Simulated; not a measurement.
# N2Ni2Ag2, a composed functional: a self-consistent calculation at fixed positions

Program: an electronic-structure code (development build), plane waves with its own PAW datasets. The cell is a known structure type with other elements put in, at an estimated volume. It was generated, and needn't be a real material.

## Input

Lengths are in Å, energies in eV and positions fractional. Keys for the starting density, mixing and convergence are left out.

```yaml
crystal:
  lattice:
    - [3.32385323, 0.0, 0.0]
    - [0.0, 2.9645641, 0.0]
    - [0.0, 0.0, 7.55267942]
  atoms:
    - { symbol: "N", position: [0.0, 0.0, 0.97] }
    - { symbol: "N", position: [0.5, 0.5, 0.03] }
    - { symbol: Ni, position: [0.0, 0.5, 0.08], spin: 2.0 }
    - { symbol: Ni, position: [0.5, 0.0, 0.92], spin: 2.0 }
    - { symbol: Ag, position: [0.0, 0.0, 0.315] }
    - { symbol: Ag, position: [0.5, 0.5, 0.685] }
kpoints:
  mp_grid: { grid: [3, 4, 1], shift: [0, 0, 0] }
magnetization:
  spin_polarized: true
scf:
  occupations: { method: gaussian, width: 0.0146 }
hamiltonian:
  pseudopotentials: { kind: paw }
  xc: { preset: r2scan0, exx: 0.064 }
basis:
  ecutwfc: 500
```

## Result

The hybrid ran on the mesh above. Its free energy and density were then corrected to a 5×6×3 mesh, by adding the change that an r2SCAN run showed between the two meshes.

- Free energy: -27658.4906 eV per cell, -4609.7484 eV per atom (its zero depends on the PAW datasets)
- Valence electrons: 84
- k-points at the start of the run: 6
- Spin: collinear
- Total spin moment of the cell: about 0.1 μB

Electrons near each atom are the smooth valence density's integral over a sphere (radii in Å: N 1.02, Ni 1.38, Ag 1.40). The spheres may overlap, only waves up to 11 Å⁻¹ are summed, and the values aren't ionic charges. The spin moments are the program's own, from other spheres that don't overlap.

| Atom | Electrons | Spin moment, μB |
|---|---|---|
| N 1 | 5.62 | 0.10 |
| N 2 | 5.62 | 0.10 |
| Ni 3 | 20.72 | 0.11 |
| Ni 4 | 20.72 | 0.11 |
| Ag 5 | 18.15 | 0.01 |
| Ag 6 | 18.15 | 0.01 |

Long-wave Fourier components of the smooth valence density, as its integral over the cell times exp(-iG·r), in electrons:

| h k l | d, Å | Re | Im |
|---|---|---|---|
| 0 0 1 | 7.553 | 25.1 | 0.00 |
| 0 0 2 | 3.776 | 3.19 | 0.00 |
| 1 0 1 | 3.042 | 0.00 | -35.3 |
| 1 0 -1 | 3.042 | 0.00 | 35.3 |
| 0 1 1 | 2.760 | 0.00 | -7.97 |
| 0 1 -1 | 2.760 | 0.00 | 7.97 |
| 0 0 3 | 2.518 | 26.9 | 0.00 |
| 1 0 2 | 2.495 | 0.00 | -2.81 |
| 1 0 -2 | 2.495 | 0.00 | 2.81 |
| 0 1 2 | 2.332 | 0.00 | 36.6 |
| 0 1 -2 | 2.332 | 0.00 | -36.6 |
| 1 1 0 | 2.212 | 1.44 | 0.00 |
| 1 -1 0 | 2.212 | 1.44 | 0.00 |
| 1 1 1 | 2.123 | -21.9 | 0.00 |

This state isn't known to be the ground state.
